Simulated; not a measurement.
# H4PtMo2, PBE: a self-consistent calculation at fixed positions

Program: an electronic-structure code (development build), plane waves with its own PAW datasets. The cell is a known structure type with other elements put in, then strained and with its atoms displaced. It was generated, and needn't be a real material.

## Input

Lengths are in Å, energies in eV and positions fractional. Keys for the starting density, mixing and convergence are left out.

```yaml
crystal:
  lattice:
    - [-2.43579, 2.457619, 3.174867]
    - [2.492926, -2.470232, 3.228923]
    - [2.424615, 2.459057, -3.184642]
  atoms:
    - { symbol: H, position: [0.177175, 0.204623, 0.422975] }
    - { symbol: H, position: [0.216103, 0.786661, 0.999018] }
    - { symbol: H, position: [0.795536, 0.793145, 0.608323] }
    - { symbol: H, position: [0.734848, 0.195392, 0.999348] }
    - { symbol: Pt, position: [0.995143, 0.00882, 0.995718] }
    - { symbol: Mo, position: [0.76619, 0.274591, 0.514989] }
    - { symbol: Mo, position: [0.225985, 0.741924, 0.505936] }
kpoints:
  mp_grid: { grid: [5, 5, 5], shift: [0.0, 0.5, 0.5] }
magnetization:
  spin_polarized: false
scf:
  occupations: { method: fermi_dirac }
  lower_state_search: "off"
hamiltonian:
  pseudopotentials: { kind: paw }
  xc: pbe
basis:
  ecutwfc: 420
```

## Result

- Free energy: -22492.3878 eV per cell, -3213.1983 eV per atom (its zero depends on the PAW datasets)
- Energy extrapolated to zero smearing: -22492.2959 eV per cell
- Valence electrons: 50
- k-points at the start of the run: 63
- Spin: not polarised

Electrons near each atom are the smooth valence density's integral over a sphere (radii in Å: H 0.66, Pt 1.40, Mo 1.40). The spheres may overlap, only waves up to 11 Å⁻¹ are summed, and the values aren't ionic charges.

| Atom | Electrons |
|---|---|
| H 1 | 0.80 |
| H 2 | 0.75 |
| H 3 | 0.99 |
| H 4 | 0.73 |
| Pt 5 | 18.00 |
| Mo 6 | 12.27 |
| Mo 7 | 12.26 |

Long-wave Fourier components of the smooth valence density, as its integral over the cell times exp(-iG·r), in electrons:

| h k l | d, Å | Re | Im |
|---|---|---|---|
| 0 1 0 | 3.934 | 12.0 | -0.60 |
| 0 1 -1 | 3.907 | 15.4 | -1.01 |
| 1 0 0 | 3.892 | 16.2 | 0.52 |
| 1 0 -1 | 3.866 | 11.5 | -0.08 |
| 1 -1 0 | 3.485 | -5.16 | -0.30 |
| 0 0 1 | 3.469 | -4.99 | 1.63 |
| 1 1 -1 | 3.201 | -2.01 | -0.68 |
| 1 -1 -1 | 2.458 | 18.8 | 1.95 |
| 1 -1 1 | 2.458 | 18.9 | 1.03 |
| 0 2 -1 | 2.376 | 19.6 | -1.53 |
| 1 1 0 | 2.364 | 19.4 | -0.35 |
| 1 1 -2 | 2.341 | 19.1 | 0.44 |
| 2 0 -1 | 2.340 | 19.0 | 1.50 |
| 1 -2 0 | 2.095 | 7.12 | 1.00 |

This state isn't known to be the ground state.
